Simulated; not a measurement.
# Be2K2F8PbSe, r2SCAN: a self-consistent calculation at fixed positions

Program: an electronic-structure code (development build), plane waves with its own PAW datasets. The cell is a crystal's, with a point defect. It was generated, and needn't be a real material.

## Input

Lengths are in Å, energies in eV and positions fractional. Keys for the starting density, mixing and convergence are left out.

```yaml
crystal:
  lattice:
    - [5.419803, 0.076024, 0.010203]
    - [-2.644063, 4.893958, -0.012724]
    - [-2.675174, 1.594949, 7.097608]
  atoms:
    - { symbol: Be, position: [0.380202, 0.606917, 0.213413] }
    - { symbol: Be, position: [0.594279, 0.413199, 0.793181] }
    - { symbol: K, position: [0.205644, 0.798949, 0.621578] }
    - { symbol: K, position: [0.81533, 0.261884, 0.358724] }
    - { symbol: F, position: [0.339882, 0.710486, 0.977147] }
    - { symbol: F, position: [0.709656, 0.348153, 0.017993] }
    - { symbol: Pb, position: [0.003432, 0.026633, 0.988905] }
    - { symbol: F, position: [0.2777, 0.715621, 0.294768] }
    - { symbol: F, position: [0.232681, 0.220918, 0.299373] }
    - { symbol: F, position: [0.737396, 0.700959, 0.29202] }
    - { symbol: F, position: [0.73572, 0.257789, 0.710076] }
    - { symbol: F, position: [0.251505, 0.273698, 0.707811] }
    - { symbol: F, position: [0.732219, 0.741466, 0.704769] }
    - { symbol: Se, position: [0.491461, 0.028765, 0.974108] }
kpoints:
  mp_grid: { grid: [4, 4, 3], shift: [0.5, 0.0, 0.5] }
magnetization:
  spin_polarized: false
scf:
  occupations: { method: fermi_dirac }
  lower_state_search: "off"
hamiltonian:
  pseudopotentials: { kind: paw }
  xc: r2scan
total_charge: -2
basis:
  ecutwfc: 500
```

## Result

- Free energy: -27136.1985 eV per cell, -1938.2999 eV per atom (its zero depends on the PAW datasets)
- Energy extrapolated to zero smearing: -27136.1817 eV per cell
- Valence electrons: 110
- k-points at the start of the run: 24
- Spin: not polarised

Electrons near each atom are the smooth valence density's integral over a sphere (radii in Å: Be 1.31, K 1.40, F 0.96, Pb 1.40, Se 1.40). The spheres may overlap, only waves up to 11 Å⁻¹ are summed, and the values aren't ionic charges.

| Atom | Electrons |
|---|---|
| Be 1 | 5.01 |
| Be 2 | 4.56 |
| K 3 | 7.89 |
| K 4 | 7.92 |
| F 5 | 7.09 |
| F 6 | 6.99 |
| Pb 7 | 12.29 |
| F 8 | 6.88 |
| F 9 | 6.75 |
| F 10 | 6.78 |
| F 11 | 6.79 |
| F 12 | 6.81 |
| F 13 | 6.79 |
| Se 14 | 17.87 |

Long-wave Fourier components of the smooth valence density, as its integral over the cell times exp(-iG·r), in electrons:

| h k l | d, Å | Re | Im |
|---|---|---|---|
| 0 0 1 | 7.105 | 19.5 | 2.86 |
| 0 1 0 | 4.807 | 14.7 | -3.86 |
| 1 0 0 | 4.689 | -7.12 | -0.49 |
| 1 -1 -1 | 4.580 | -11.9 | -0.24 |
| 0 1 1 | 4.470 | 20.0 | 1.71 |
| 1 0 -1 | 4.377 | -7.77 | 3.92 |
| 1 -1 0 | 4.304 | -8.92 | -2.36 |
| 0 1 -1 | 3.625 | 12.7 | -7.76 |
| 1 0 1 | 3.571 | -12.4 | -1.83 |
| 0 0 2 | 3.553 | -0.73 | 5.86 |
| 1 -1 -2 | 3.514 | -13.3 | 0.13 |
| 0 1 2 | 3.220 | 21.7 | 1.59 |
| 1 0 -2 | 3.186 | -3.66 | 0.64 |
| 1 -1 1 | 3.164 | -3.45 | -1.59 |

This state isn't known to be the ground state.
